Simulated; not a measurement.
# GdGa2, r2SCAN0: a self-consistent calculation at fixed positions

Program: an electronic-structure code (development build), plane waves with its own PAW datasets. The cell matches entry 1522685 of the Crystallography Open Database, at 1.048 times its volume per atom.

## Input

Lengths are in Å, energies in eV and positions fractional. Keys for the starting density, mixing and convergence are left out.

```yaml
crystal:
  lattice:
    - [4.288915, 0.0, 0.0]
    - [-2.144458, 3.714314, 0.0]
    - [0.0, 0.0, 4.201573]
  atoms:
    - { symbol: Gd, position: [0.0, 0.0, 0.0] }
    - { symbol: Ga, position: [0.3333, 0.6667, 0.5] }
    - { symbol: Ga, position: [0.6666, 0.3333, 0.5] }
kpoints:
  mp_grid: { grid: [3, 3, 3], shift: [0, 0, 0] }
magnetization:
  spin_polarized: false
scf:
  occupations: { method: fermi_dirac }
hamiltonian:
  pseudopotentials: { kind: paw }
  xc: r2scan0
basis:
  ecutwfc: 500
```

## Result

The hybrid ran on the mesh above. Its free energy and density were then corrected to a 5×5×4 mesh, by adding the change that an r2SCAN run showed between the two meshes.

- Free energy: -16914.4412 eV per cell, -5638.1471 eV per atom (its zero depends on the PAW datasets)
- Valence electrons: 44
- Spin: not polarised

Electrons near each atom are the smooth valence density's integral over a sphere (radii in Å: Gd 1.40, Ga 1.40). The spheres may overlap, only waves up to 11 Å⁻¹ are summed, and the values aren't ionic charges.

| Atom | Electrons |
|---|---|
| Gd 1 | 15.88 |
| Ga 2 | 12.30 |
| Ga 3 | 12.30 |

Long-wave Fourier components of the smooth valence density, as its integral over the cell times exp(-iG·r), in electrons:

| h k l | d, Å | Re | Im |
|---|---|---|---|
| 0 0 1 | 4.202 | -7.94 | 0.00 |
| 0 1 0 | 3.714 | 2.19 | 0.00 |
| 1 -1 0 | 3.714 | 2.15 | 0.00 |
| 1 0 0 | 3.714 | 2.15 | 0.00 |
| 0 1 1 | 2.783 | 18.7 | 0.00 |
| 0 1 -1 | 2.783 | 18.7 | 0.00 |
| 1 -1 1 | 2.783 | 18.7 | 0.00 |
| 1 -1 -1 | 2.783 | 18.7 | 0.00 |
| 1 0 1 | 2.783 | 18.7 | 0.00 |
| 1 0 -1 | 2.783 | 18.7 | 0.00 |
| 1 1 0 | 2.144 | 21.9 | 0.00 |
| 1 -2 0 | 2.144 | 21.9 | 0.00 |
| 2 -1 0 | 2.144 | 22.0 | 0.01 |
| 0 0 2 | 2.101 | 21.6 | 0.00 |

This state isn't known to be the ground state.
